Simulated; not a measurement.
# Ni2Pr2, a composed functional: a self-consistent calculation at fixed positions

Program: an electronic-structure code (development build), plane waves with its own PAW datasets. The cell is a known structure type with other elements put in, then strained and with its atoms displaced. It was generated, and needn't be a real material.

## Input

Lengths are in Å, energies in eV and positions fractional. Keys for the starting density, mixing and convergence are left out.

```yaml
crystal:
  lattice:
    - [3.979738, 0.057936, 0.046651]
    - [1.908362, -5.650487, 0.173201]
    - [-0.053168, 0.121415, -4.475531]
  atoms:
    - { symbol: Ni, position: [0.398191, 0.143952, 0.000915] }
    - { symbol: Ni, position: [0.612007, 0.852346, 0.497289] }
    - { symbol: Pr, position: [0.159688, 0.673391, 0.957895] }
    - { symbol: Pr, position: [0.835572, 0.344425, 0.48422] }
kpoints:
  mp_grid: { grid: [5, 3, 4], shift: [0.5, 0.5, 0.0] }
magnetization:
  spin_polarized: false
scf:
  occupations: { method: fermi_dirac }
  lower_state_search: "off"
hamiltonian:
  pseudopotentials: { kind: paw }
  xc:
    exchange: { pbe: { weight: 1.0, kappa: 1.28, mu: 0.2086 } }
    correlation: lyp
basis:
  ecutwfc: 420
```

## Result

- Free energy: -25525.3220 eV per cell, -6381.3305 eV per atom (its zero depends on the PAW datasets)
- Energy extrapolated to zero smearing: -25524.8716 eV per cell
- Valence electrons: 62
- k-points at the start of the run: 31
- Spin: not polarised

Electrons near each atom are the smooth valence density's integral over a sphere (radii in Å: Ni 1.38, Pr 1.40). The spheres may overlap, only waves up to 11 Å⁻¹ are summed, and the values aren't ionic charges.

| Atom | Electrons |
|---|---|
| Ni 1 | 17.31 |
| Ni 2 | 17.34 |
| Pr 3 | 10.43 |
| Pr 4 | 10.43 |

Long-wave Fourier components of the smooth valence density, as its integral over the cell times exp(-iG·r), in electrons:

| h k l | d, Å | Re | Im |
|---|---|---|---|
| 0 1 0 | 5.671 | 9.96 | 0.81 |
| 0 0 1 | 4.470 | -0.25 | 1.04 |
| 1 0 0 | 3.789 | -15.7 | 0.87 |
| 1 1 0 | 3.719 | -22.3 | 0.32 |
| 0 1 -1 | 3.607 | 3.14 | -11.0 |
| 0 1 1 | 3.422 | -0.96 | -12.6 |
| 1 1 -1 | 2.918 | 2.16 | 15.1 |
| 1 0 -1 | 2.898 | -2.21 | -26.3 |
| 1 0 1 | 2.882 | 1.21 | -24.7 |
| 0 2 0 | 2.836 | -11.9 | 0.38 |
| 1 1 1 | 2.803 | -1.20 | 15.9 |
| 1 -1 0 | 2.782 | -9.40 | -0.73 |
| 1 2 0 | 2.700 | -19.6 | 1.01 |
| 0 2 -1 | 2.455 | -1.52 | -30.0 |

This state isn't known to be the ground state.
